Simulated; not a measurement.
# Sn3O4F3Ge, a composed functional: a self-consistent calculation at fixed positions

Program: an electronic-structure code (development build), plane waves with its own PAW datasets. The cell is a known structure type with other elements put in, at an estimated volume. It was generated, and needn't be a real material.

## Input

Lengths are in Å, energies in eV and positions fractional. Keys for the starting density, mixing and convergence are left out.

```yaml
crystal:
  lattice:
    - [6.005882, 3.467494, 1.582001]
    - [-6.005882, 3.467494, 1.582001]
    - [0.0, -6.934997, 1.582001]
  atoms:
    - { symbol: Sn, position: [0.6333, 0.6295, 0.2732] }
    - { symbol: Sn, position: [0.2732, 0.6333, 0.6295] }
    - { symbol: Sn, position: [0.6295, 0.2732, 0.6333] }
    - { symbol: O, position: [0.183, 0.181, 0.978] }
    - { symbol: O, position: [0.978, 0.183, 0.181] }
    - { symbol: O, position: [0.181, 0.978, 0.183] }
    - { symbol: F, position: [0.363, 0.488, 0.824] }
    - { symbol: F, position: [0.824, 0.363, 0.488] }
    - { symbol: F, position: [0.488, 0.824, 0.363] }
    - { symbol: O, position: [0.648, 0.648, 0.648] }
    - { symbol: Ge, position: [0.0, 0.0, 0.0] }
kpoints:
  mp_grid: { grid: [4, 4, 4], shift: [0.0, 0.0, 0.0] }
magnetization:
  spin_polarized: false
scf:
  occupations: { method: fermi_dirac }
  lower_state_search: "off"
hamiltonian:
  pseudopotentials: { kind: paw }
  xc: { exchange: r2scan, correlation: pbesol }
basis:
  ecutwfc: 500
```

## Result

- Free energy: -27160.8769 eV per cell, -2469.1706 eV per atom (its zero depends on the PAW datasets)
- Energy extrapolated to zero smearing: -27160.7791 eV per cell
- Valence electrons: 101
- k-points at the start of the run: 14
- Spin: not polarised

Electrons near each atom are the smooth valence density's integral over a sphere (radii in Å: Sn 1.40, O 0.95, F 0.96, Ge 1.40). The spheres may overlap, only waves up to 11 Å⁻¹ are summed, and the values aren't ionic charges.

| Atom | Electrons |
|---|---|
| Sn 1 | 11.95 |
| Sn 2 | 11.95 |
| Sn 3 | 11.95 |
| O 4 | 6.02 |
| O 5 | 6.02 |
| O 6 | 6.02 |
| F 7 | 6.74 |
| F 8 | 6.74 |
| F 9 | 6.74 |
| O 10 | 5.81 |
| Ge 11 | 18.43 |

Long-wave Fourier components of the smooth valence density, as its integral over the cell times exp(-iG·r), in electrons:

| h k l | d, Å | Re | Im |
|---|---|---|---|
| 1 -1 0 | 6.006 | 18.7 | 8.20 |
| 0 1 -1 | 6.006 | 18.7 | 8.20 |
| 1 0 -1 | 6.006 | 18.7 | -8.20 |
| 0 0 1 | 4.318 | -5.02 | 0.54 |
| 0 1 0 | 4.318 | -5.02 | 0.54 |
| 1 0 0 | 4.318 | -5.02 | 0.54 |
| 1 1 -1 | 3.506 | 29.1 | -8.83 |
| 1 -1 1 | 3.506 | 29.1 | -8.83 |
| 1 -1 -1 | 3.506 | 29.1 | 8.83 |
| 1 1 -2 | 3.467 | -1.30 | 21.2 |
| 1 -2 1 | 3.467 | -1.30 | 21.2 |
| 2 -1 -1 | 3.467 | -1.30 | -21.2 |
| 0 1 -2 | 3.028 | 18.6 | -13.2 |
| 0 2 -1 | 3.028 | 18.2 | -3.38 |

This state isn't known to be the ground state.
